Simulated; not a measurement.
# RbV4O6, PBE +U: a self-consistent calculation at fixed positions

Program: an electronic-structure code (development build), plane waves with its own PAW datasets. The cell is a known structure type with other elements put in, at an estimated volume. It was generated, and needn't be a real material.

## Input

Lengths are in Å, energies in eV and positions fractional. Keys for the starting density, mixing and convergence are left out.

```yaml
crystal:
  lattice:
    - [4.07842296, 0.0, 0.0]
    - [0.0, 4.07842296, 0.0]
    - [0.0, 0.0, 8.1339879]
  atoms:
    - { symbol: Rb, position: [0.0, 0.0, 0.0], spin: 0.0 }
    - { symbol: V, position: [0.0, 0.5, 0.5], spin: 2.0 }
    - { symbol: V, position: [0.5, 0.0, 0.5], spin: 2.0 }
    - { symbol: V, position: [0.5, 0.5, 0.2418], spin: 2.0 }
    - { symbol: V, position: [0.5, 0.5, 0.7582], spin: 2.0 }
    - { symbol: O, position: [0.5, 0.5, 0.0], spin: 0.0 }
    - { symbol: O, position: [0.5, 0.0, 0.247], spin: 0.0 }
    - { symbol: O, position: [0.0, 0.5, 0.247], spin: 0.0 }
    - { symbol: O, position: [0.5, 0.0, 0.753], spin: 0.0 }
    - { symbol: O, position: [0.0, 0.5, 0.753], spin: 0.0 }
    - { symbol: O, position: [0.0, 0.0, 0.5], spin: 0.0 }
kpoints:
  mp_grid: { grid: [5, 5, 3], shift: [0.0, 0.0, 0.0] }
magnetization:
  spin_polarized: true
scf:
  occupations: { method: fermi_dirac, width: 0.05 }
hamiltonian:
  pseudopotentials: { kind: paw }
  xc: pbe
  hubbard:
    projectors: all-electron-ortho-atomic
    sites:
      - { species: V, l: d, u_eff: 3.82 }
      - { species: O, l: p, u_eff: 5.95 }
basis:
  ecutwfc: 420
```

## Result

- Free energy: -18302.3652 eV per cell, -1663.8514 eV per atom (its zero depends on the PAW datasets)
- Energy extrapolated to zero smearing: -18302.3652 eV per cell
- Valence electrons: 97
- k-points at the start of the run: 38 (the crystal's symmetry wasn't imposed)
- Spin: collinear
- Total spin moment of the cell: about 3.0 μB

Electrons near each atom are the smooth valence density's integral over a sphere (radii in Å: Rb 1.40, V 1.40, O 0.95). The spheres may overlap, only waves up to 11 Å⁻¹ are summed, and the values aren't ionic charges. The spin moments are the program's own, from other spheres that don't overlap.

| Atom | Electrons | Spin moment, μB |
|---|---|---|
| Rb 1 | 7.55 | -0.01 |
| V 2 | 12.34 | -1.61 |
| V 3 | 12.32 | 1.64 |
| V 4 | 12.40 | 1.48 |
| V 5 | 12.40 | 1.48 |
| O 6 | 5.56 | -0.73 |
| O 7 | 5.77 | -0.07 |
| O 8 | 5.78 | 0.01 |
| O 9 | 5.77 | -0.07 |
| O 10 | 5.78 | 0.01 |
| O 11 | 5.85 | 0.01 |

Long-wave Fourier components of the smooth valence density, as its integral over the cell times exp(-iG·r), in electrons:

| h k l | d, Å | Re | Im |
|---|---|---|---|
| 0 0 1 | 8.134 | -14.3 | 0.00 |
| 0 1 0 | 4.078 | -13.5 | 0.00 |
| 1 0 0 | 4.078 | -13.6 | 0.00 |
| 0 0 2 | 4.067 | -4.80 | 0.00 |
| 0 1 1 | 3.646 | -5.46 | 0.00 |
| 0 1 -1 | 3.646 | -5.46 | 0.00 |
| 1 0 1 | 3.646 | -5.60 | 0.00 |
| 1 0 -1 | 3.646 | -5.60 | 0.00 |
| 1 1 0 | 2.884 | -5.01 | 0.00 |
| 1 -1 0 | 2.884 | -5.02 | 0.00 |
| 0 1 2 | 2.880 | 19.6 | 0.00 |
| 0 1 -2 | 2.880 | 19.6 | 0.00 |
| 1 0 2 | 2.880 | 19.5 | 0.00 |
| 1 0 -2 | 2.880 | 19.5 | 0.00 |

This state isn't known to be the ground state.
